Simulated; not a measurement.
# YbZn5, a composed functional: a self-consistent calculation at fixed positions

Program: an electronic-structure code (development build), plane waves with its own PAW datasets. The cell is a known structure type with other elements put in, then strained and with its atoms displaced. It was generated, and needn't be a real material.

## Input

Lengths are in Å, energies in eV and positions fractional. Keys for the starting density, mixing and convergence are left out.

```yaml
crystal:
  lattice:
    - [5.328447, 0.011039, -0.002037]
    - [-2.654663, 4.692199, -0.037887]
    - [-0.001606, -0.03541, 4.119645]
  atoms:
    - { symbol: Yb, position: [0.9947, 0.004049, 0.991888], spin: 1.0 }
    - { symbol: Zn, position: [0.336769, 0.681761, 0.9872] }
    - { symbol: Zn, position: [0.688224, 0.344454, 0.009036] }
    - { symbol: Zn, position: [0.489709, 0.012102, 0.439196] }
    - { symbol: Zn, position: [0.499321, 0.497128, 0.497424] }
    - { symbol: Zn, position: [0.995499, 0.460726, 0.471507] }
kpoints:
  mp_grid: { grid: [2, 2, 3], shift: [0, 0, 0] }
magnetization:
  spin_polarized: true
scf:
  occupations: { method: fermi_dirac }
hamiltonian:
  pseudopotentials: { kind: paw }
  xc: { exchange: pbe, correlation: pbe, exx: { coeff: 0.319 } }
basis:
  ecutwfc: 420
```

## Result

The hybrid ran on the mesh above. Its free energy and density were then corrected to a 4×4×5 mesh, by adding the change that a PBE run showed between the two meshes.

- Free energy: -30387.1060 eV per cell, -5064.5177 eV per atom (its zero depends on the PAW datasets)
- Valence electrons: 84
- k-points at the start of the run: 8
- Spin: collinear, with every site's spin moment under 0.01 μB

Electrons near each atom are the smooth valence density's integral over a sphere (radii in Å: Yb 1.40, Zn 1.40). The spheres may overlap, only waves up to 11 Å⁻¹ are summed, and the values aren't ionic charges.

| Atom | Electrons |
|---|---|
| Yb 1 | 22.07 |
| Zn 2 | 11.41 |
| Zn 3 | 11.47 |
| Zn 4 | 11.44 |
| Zn 5 | 11.42 |
| Zn 6 | 11.47 |

Long-wave Fourier components of the smooth valence density, as its integral over the cell times exp(-iG·r), in electrons:

| h k l | d, Å | Re | Im |
|---|---|---|---|
| 0 1 0 | 4.697 | 0.21 | -3.16 |
| 1 0 0 | 4.643 | 0.76 | 0.97 |
| 1 -1 0 | 4.627 | -1.21 | 1.78 |
| 0 0 1 | 4.119 | 10.2 | -4.38 |
| 0 1 -1 | 3.123 | 19.0 | 3.87 |
| 1 0 -1 | 3.095 | 16.3 | -0.99 |
| 1 -1 1 | 3.088 | 13.6 | 5.64 |
| 0 1 1 | 3.071 | 15.6 | 2.35 |
| 1 0 1 | 3.068 | 18.0 | 3.98 |
| 1 -1 -1 | 3.065 | 15.8 | -4.94 |
| 1 1 0 | 2.705 | 23.5 | -4.34 |
| 1 -2 0 | 2.695 | 22.5 | -2.35 |
| 2 -1 0 | 2.664 | 22.9 | 3.41 |
| 0 2 0 | 2.349 | 27.2 | 3.12 |

This state isn't known to be the ground state.
